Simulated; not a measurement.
# I3CsGe, r2SCAN with spin-orbit coupling: a self-consistent calculation at fixed positions

Program: an electronic-structure code (development build), plane waves with its own PAW datasets. The cell matches entry 4123710 of the Crystallography Open Database, at 1.011 times its volume per atom.

## Input

Lengths are in Å, energies in eV and positions fractional. Keys for the starting density, mixing and convergence are left out.

```yaml
crystal:
  lattice:
    - [4.194727, 2.421822, 3.549825]
    - [-4.194727, 2.421822, 3.549825]
    - [0.0, -4.843655, 3.549825]
  atoms:
    - { symbol: I, position: [0.50693, 0.99874, 0.50693] }
    - { symbol: I, position: [0.50693, 0.50693, 0.99874] }
    - { symbol: I, position: [0.99874, 0.50693, 0.50693] }
    - { symbol: Cs, position: [0.01, 0.01, 0.01] }
    - { symbol: Ge, position: [0.53943, 0.53943, 0.53943] }
kpoints:
  mp_grid: { grid: [3, 3, 3], shift: [0.5, 0.5, 0.5] }
magnetization:
  noncollinear: true
  spin_orbit: true
scf:
  occupations: { method: methfessel_paxton, width: 0.0448 }
hamiltonian:
  pseudopotentials: { kind: paw_fr }
  xc: r2scan
basis:
  ecutwfc: 500
```

## Result

- Free energy: -32525.8198 eV per cell, -6505.1640 eV per atom (its zero depends on the PAW datasets)
- Energy extrapolated to zero smearing: -32525.8198 eV per cell
- Valence electrons: 74
- k-points at the start of the run: 6
- Spin: spinor wavefunctions, with every site's spin moment under 0.01 μB

Electrons near each atom are the smooth valence density's integral over a sphere (radii in Å: I 1.40, Cs 1.40, Ge 1.40). The spheres may overlap, only waves up to 11 Å⁻¹ are summed, and the values aren't ionic charges.

| Atom | Electrons |
|---|---|
| I 1 | 15.11 |
| I 2 | 15.11 |
| I 3 | 15.11 |
| Cs 4 | 6.65 |
| Ge 5 | 12.54 |

Long-wave Fourier components of the smooth valence density, as its integral over the cell times exp(-iG·r), in electrons:

| h k l | d, Å | Re | Im |
|---|---|---|---|
| 0 1 0 | 6.002 | -20.2 | 4.01 |
| 1 0 0 | 6.002 | -20.2 | 4.01 |
| 0 0 1 | 6.002 | -20.2 | 4.01 |
| 0 1 1 | 4.295 | 1.84 | -6.17 |
| 1 0 1 | 4.295 | 1.84 | -6.17 |
| 1 1 0 | 4.295 | 1.84 | -6.17 |
| 1 -1 0 | 4.195 | 3.21 | 0.00 |
| 0 1 -1 | 4.195 | 3.21 | 0.00 |
| 1 0 -1 | 4.195 | 3.21 | 0.00 |
| 1 1 1 | 3.550 | 30.7 | 3.57 |
| 1 1 -1 | 3.438 | 27.6 | 1.39 |
| 1 -1 1 | 3.438 | 27.6 | 1.39 |
| 1 -1 -1 | 3.438 | 27.6 | -1.39 |
| 0 2 0 | 3.001 | 41.7 | -6.47 |

This state isn't known to be the ground state.
